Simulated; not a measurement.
# P6Sr2, PBE: a self-consistent calculation at fixed positions

Program: an electronic-structure code (development build), plane waves with its own PAW datasets. The cell is strained, with displaced atoms. It was generated, and needn't be a real material.

## Input

Lengths are in Å, energies in eV and positions fractional. Keys for the starting density, mixing and convergence are left out.

```yaml
crystal:
  lattice:
    - [4.548855, 3.601427, -0.004241]
    - [4.54938, -3.60209, -0.007755]
    - [2.246334, -0.00268, -5.166199]
  atoms:
    - { symbol: P, position: [0.006159, 0.003875, 0.691412] }
    - { symbol: P, position: [0.987238, 0.976146, 0.310898] }
    - { symbol: Sr, position: [0.345279, 0.339145, 0.856608] }
    - { symbol: Sr, position: [0.65563, 0.667763, 0.148494] }
    - { symbol: P, position: [0.417243, 0.881692, 0.657644] }
    - { symbol: P, position: [0.115611, 0.604325, 0.306927] }
    - { symbol: P, position: [0.609063, 0.118543, 0.32565] }
    - { symbol: P, position: [0.867937, 0.396634, 0.689286] }
kpoints:
  mp_grid: { grid: [4, 4, 4], shift: [0.0, 0.0, 0.0] }
magnetization:
  spin_polarized: false
scf:
  occupations: { method: fermi_dirac, width: 0.0644 }
  lower_state_search: "off"
hamiltonian:
  pseudopotentials: { kind: paw }
  xc: pbe
basis:
  ecutwfc: 420
```

## Result

- Free energy: -11627.4928 eV per cell, -1453.4366 eV per atom (its zero depends on the PAW datasets)
- Energy extrapolated to zero smearing: -11627.4882 eV per cell
- Valence electrons: 50
- k-points at the start of the run: 36
- Spin: not polarised

Electrons near each atom are the smooth valence density's integral over a sphere (radii in Å: P 1.39, Sr 1.40). The spheres may overlap, only waves up to 11 Å⁻¹ are summed, and the values aren't ionic charges.

| Atom | Electrons |
|---|---|
| P 1 | 4.72 |
| P 2 | 4.97 |
| Sr 3 | 8.08 |
| Sr 4 | 8.10 |
| P 5 | 4.77 |
| P 6 | 4.73 |
| P 7 | 4.90 |
| P 8 | 4.61 |

Long-wave Fourier components of the smooth valence density, as its integral over the cell times exp(-iG·r), in electrons:

| h k l | d, Å | Re | Im |
|---|---|---|---|
| 1 0 0 | 5.452 | -1.97 | 0.98 |
| 0 1 0 | 5.450 | -0.89 | 0.65 |
| 0 0 1 | 5.163 | 0.21 | -0.35 |
| 0 1 1 | 4.363 | 2.58 | -0.54 |
| 1 0 1 | 4.359 | 2.32 | -0.63 |
| 1 1 0 | 4.169 | -1.67 | 0.67 |
| 1 1 1 | 4.157 | -2.34 | 0.58 |
| 1 -1 0 | 3.602 | 6.20 | 0.13 |
| 1 0 -1 | 3.339 | -10.6 | -0.04 |
| 0 1 -1 | 3.337 | -12.4 | -0.09 |
| 1 -1 -1 | 2.955 | 6.97 | -0.04 |
| 1 -1 1 | 2.953 | 7.58 | 0.14 |
| 1 2 1 | 2.769 | 4.73 | -0.60 |
| 2 1 1 | 2.768 | 5.04 | 0.03 |

This state isn't known to be the ground state.
